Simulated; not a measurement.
# Hg2I4, a composed functional: a self-consistent calculation at fixed positions

Program: an electronic-structure code (development build), plane waves with its own PAW datasets. The cell is strained, with displaced atoms. It was generated, and needn't be a real material.

## Input

Lengths are in Å, energies in eV and positions fractional. Keys for the starting density, mixing and convergence are left out.

```yaml
crystal:
  lattice:
    - [4.288553, 0.004255, 0.024088]
    - [0.004255, 4.225486, -0.013068]
    - [0.068333, -0.03707, 11.851774]
  atoms:
    - { symbol: Hg, position: [0.989099, 0.96654, 0.996696] }
    - { symbol: Hg, position: [0.485525, 0.503851, 0.491842] }
    - { symbol: I, position: [0.997025, 0.475665, 0.137843] }
    - { symbol: I, position: [0.01624, 0.523725, 0.65374] }
    - { symbol: I, position: [0.561168, 0.993318, 0.355918] }
    - { symbol: I, position: [0.541877, 0.955338, 0.846384] }
kpoints:
  mp_grid: { grid: [3, 3, 1], shift: [0, 0, 0] }
magnetization:
  spin_polarized: false
scf:
  occupations: { method: fermi_dirac }
hamiltonian:
  pseudopotentials: { kind: paw }
  xc: { exchange: pbe, correlation: pbe, exx: { coeff: 0.422 } }
basis:
  ecutwfc: 420
```

## Result

The hybrid ran on the mesh above. Its free energy and density were then corrected to a 4×4×2 mesh, by adding the change that a PBE run showed between the two meshes.

- Free energy: -57707.3542 eV per cell, -9617.8924 eV per atom (its zero depends on the PAW datasets)
- Valence electrons: 108
- k-points at the start of the run: 5
- Spin: not polarised

Electrons near each atom are the smooth valence density's integral over a sphere (radii in Å: Hg 1.40, I 1.40). The spheres may overlap, only waves up to 11 Å⁻¹ are summed, and the values aren't ionic charges.

| Atom | Electrons |
|---|---|
| Hg 1 | 18.63 |
| Hg 2 | 18.58 |
| I 3 | 15.16 |
| I 4 | 15.09 |
| I 5 | 15.16 |
| I 6 | 15.13 |

Long-wave Fourier components of the smooth valence density, as the integral over the cell of the density times exp(-iG·r), in electrons:

| h k l | d, Å | Re | Im |
|---|---|---|---|
| 0 0 1 | 11.851 | 0.53 | 1.03 |
| 0 0 2 | 5.926 | 18.6 | 2.25 |
| 1 0 0 | 4.288 | 1.34 | 6.72 |
| 0 1 0 | 4.225 | -0.57 | 7.59 |
| 1 0 1 | 4.047 | 33.4 | 3.26 |
| 1 0 -1 | 4.018 | 29.1 | 1.27 |
| 0 1 -1 | 3.988 | 33.1 | 1.74 |
| 0 1 1 | 3.972 | 22.3 | 2.49 |
| 0 0 3 | 3.950 | 0.84 | -6.78 |
| 1 0 2 | 3.493 | -7.06 | -45.2 |
| 1 0 -2 | 3.455 | 8.28 | 41.0 |
| 0 1 -2 | 3.450 | 2.68 | -40.0 |
| 0 1 2 | 3.430 | -4.65 | 43.3 |
| 1 1 0 | 3.013 | -14.8 | 8.32 |

This state isn't known to be the ground state.
